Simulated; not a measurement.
# SbP6Rb2, PBE with spin-orbit coupling: a self-consistent calculation at fixed positions

Program: an electronic-structure code (development build), plane waves with its own PAW datasets. The cell is a known structure type with other elements put in, at an estimated volume. It was generated, and needn't be a real material.

## Input

Lengths are in Å, energies in eV and positions fractional. Keys for the starting density, mixing and convergence are left out.

```yaml
crystal:
  lattice:
    - [0.0, 4.650169, 4.650169]
    - [4.650169, 0.0, 4.650169]
    - [4.650169, 4.650169, 0.0]
  atoms:
    - { symbol: Sb, position: [0.0, 0.0, 0.0] }
    - { symbol: P, position: [0.7603, 0.2397, 0.2397] }
    - { symbol: P, position: [0.2397, 0.7603, 0.2397] }
    - { symbol: P, position: [0.2397, 0.7603, 0.7603] }
    - { symbol: P, position: [0.7603, 0.2397, 0.7603] }
    - { symbol: P, position: [0.2397, 0.2397, 0.7603] }
    - { symbol: P, position: [0.7603, 0.7603, 0.2397] }
    - { symbol: Rb, position: [0.25, 0.25, 0.25] }
    - { symbol: Rb, position: [0.75, 0.75, 0.75] }
kpoints:
  mp_grid: { grid: [4, 4, 4], shift: [0.0, 0.0, 0.0] }
magnetization:
  noncollinear: true
  spin_orbit: true
scf:
  occupations: { method: fermi_dirac }
hamiltonian:
  pseudopotentials: { kind: paw_fr }
  xc: pbe
basis:
  ecutwfc: 420
```

## Result

- Free energy: -17544.8736 eV per cell, -1949.4304 eV per atom (its zero depends on the PAW datasets)
- Energy extrapolated to zero smearing: -17544.7468 eV per cell
- Valence electrons: 63
- k-points at the start of the run: 8
- Spin: spinor wavefunctions, with every site's spin moment under 0.01 μB

Electrons near each atom are the smooth valence density's integral over a sphere (radii in Å: Sb 1.40, P 1.39, Rb 1.40). The spheres may overlap, only waves up to 11 Å⁻¹ are summed, and the values aren't ionic charges.

| Atom | Electrons |
|---|---|
| Sb 1 | 14.43 |
| P 2 | 4.38 |
| P 3 | 4.38 |
| P 4 | 4.38 |
| P 5 | 4.38 |
| P 6 | 4.38 |
| P 7 | 4.38 |
| Rb 8 | 7.55 |
| Rb 9 | 7.55 |

Long-wave Fourier components of the smooth valence density, as its integral over the cell times exp(-iG·r), in electrons:

| h k l | d, Å | Re | Im |
|---|---|---|---|
| 0 0 1 | 5.370 | 13.7 | 0.00 |
| 0 1 0 | 5.370 | 13.7 | 0.00 |
| 1 0 0 | 5.370 | 13.7 | 0.00 |
| 1 1 1 | 5.370 | 13.7 | 0.00 |
| 0 1 1 | 4.650 | 5.55 | 0.00 |
| 1 0 1 | 4.650 | 5.55 | 0.00 |
| 1 1 0 | 4.650 | 5.55 | 0.00 |
| 0 1 -1 | 3.288 | 14.6 | 0.00 |
| 1 0 -1 | 3.288 | 14.6 | 0.00 |
| 1 1 2 | 3.288 | 14.6 | 0.00 |
| 1 -1 0 | 3.288 | 14.6 | 0.00 |
| 1 2 1 | 3.288 | 14.6 | 0.00 |
| 2 1 1 | 3.288 | 14.6 | 0.00 |
| 0 1 2 | 2.804 | 8.16 | 0.00 |

This state isn't known to be the ground state.
